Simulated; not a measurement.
# OPbF6, r2SCAN: a self-consistent calculation at fixed positions

Program: an electronic-structure code (development build), plane waves with its own PAW datasets. The cell is a known structure type with other elements put in, at an estimated volume. It was generated, and needn't be a real material.

## Input

Lengths are in Å, energies in eV and positions fractional. Keys for the starting density, mixing and convergence are left out.

```yaml
crystal:
  lattice:
    - [2.559615, 4.43338, 0.0]
    - [-2.559615, 4.43338, 0.0]
    - [-2.559615, 1.47779, 4.537422]
  atoms:
    - { symbol: O, position: [0.0, 0.0, 0.0] }
    - { symbol: Pb, position: [0.5, 0.0, 0.5] }
    - { symbol: F, position: [0.239, 0.859, 0.76] }
    - { symbol: F, position: [0.902, 0.479, 0.76] }
    - { symbol: F, position: [0.619, 0.142, 0.76] }
    - { symbol: F, position: [0.761, 0.141, 0.24] }
    - { symbol: F, position: [0.098, 0.521, 0.24] }
    - { symbol: F, position: [0.381, 0.858, 0.24] }
kpoints:
  mp_grid: { grid: [4, 5, 4], shift: [0.0, 0.0, 0.5] }
magnetization:
  spin_polarized: false
scf:
  occupations: { method: methfessel_paxton, width: 0.1363 }
  lower_state_search: "off"
hamiltonian:
  pseudopotentials: { kind: paw }
  xc: r2scan
basis:
  ecutwfc: 500
```

## Result

- Free energy: -17333.6754 eV per cell, -2166.7094 eV per atom (its zero depends on the PAW datasets)
- Energy extrapolated to zero smearing: -17333.6760 eV per cell
- Valence electrons: 62
- k-points at the start of the run: 40
- Spin: not polarised

Electrons near each atom are the smooth valence density's integral over a sphere (radii in Å: O 0.95, Pb 1.40, F 0.96). The spheres may overlap, only waves up to 11 Å⁻¹ are summed, and the values aren't ionic charges.

| Atom | Electrons |
|---|---|
| O 1 | 5.00 |
| Pb 2 | 12.19 |
| F 3 | 6.63 |
| F 4 | 6.63 |
| F 5 | 6.63 |
| F 6 | 6.63 |
| F 7 | 6.63 |
| F 8 | 6.63 |

Long-wave Fourier components of the smooth valence density, as its integral over the cell times exp(-iG·r), in electrons:

| h k l | d, Å | Re | Im |
|---|---|---|---|
| 0 0 1 | 4.537 | -2.63 | 0.00 |
| 0 1 1 | 4.215 | -2.85 | 0.00 |
| 1 1 0 | 4.215 | -2.86 | 0.00 |
| 1 0 0 | 4.215 | -2.85 | 0.00 |
| 1 0 -1 | 3.715 | 16.4 | 0.00 |
| 0 1 0 | 3.715 | 16.4 | 0.00 |
| 1 1 1 | 3.715 | 16.4 | 0.00 |
| 0 1 2 | 2.700 | 7.76 | 0.00 |
| 1 0 1 | 2.700 | 7.76 | 0.00 |
| 1 1 -1 | 2.700 | 7.76 | 0.00 |
| 1 2 1 | 2.560 | -4.45 | 0.00 |
| 1 -1 -1 | 2.560 | -4.45 | 0.00 |
| 2 1 0 | 2.560 | -4.45 | 0.00 |
| 0 1 -1 | 2.320 | -3.37 | 0.00 |

This state isn't known to be the ground state.
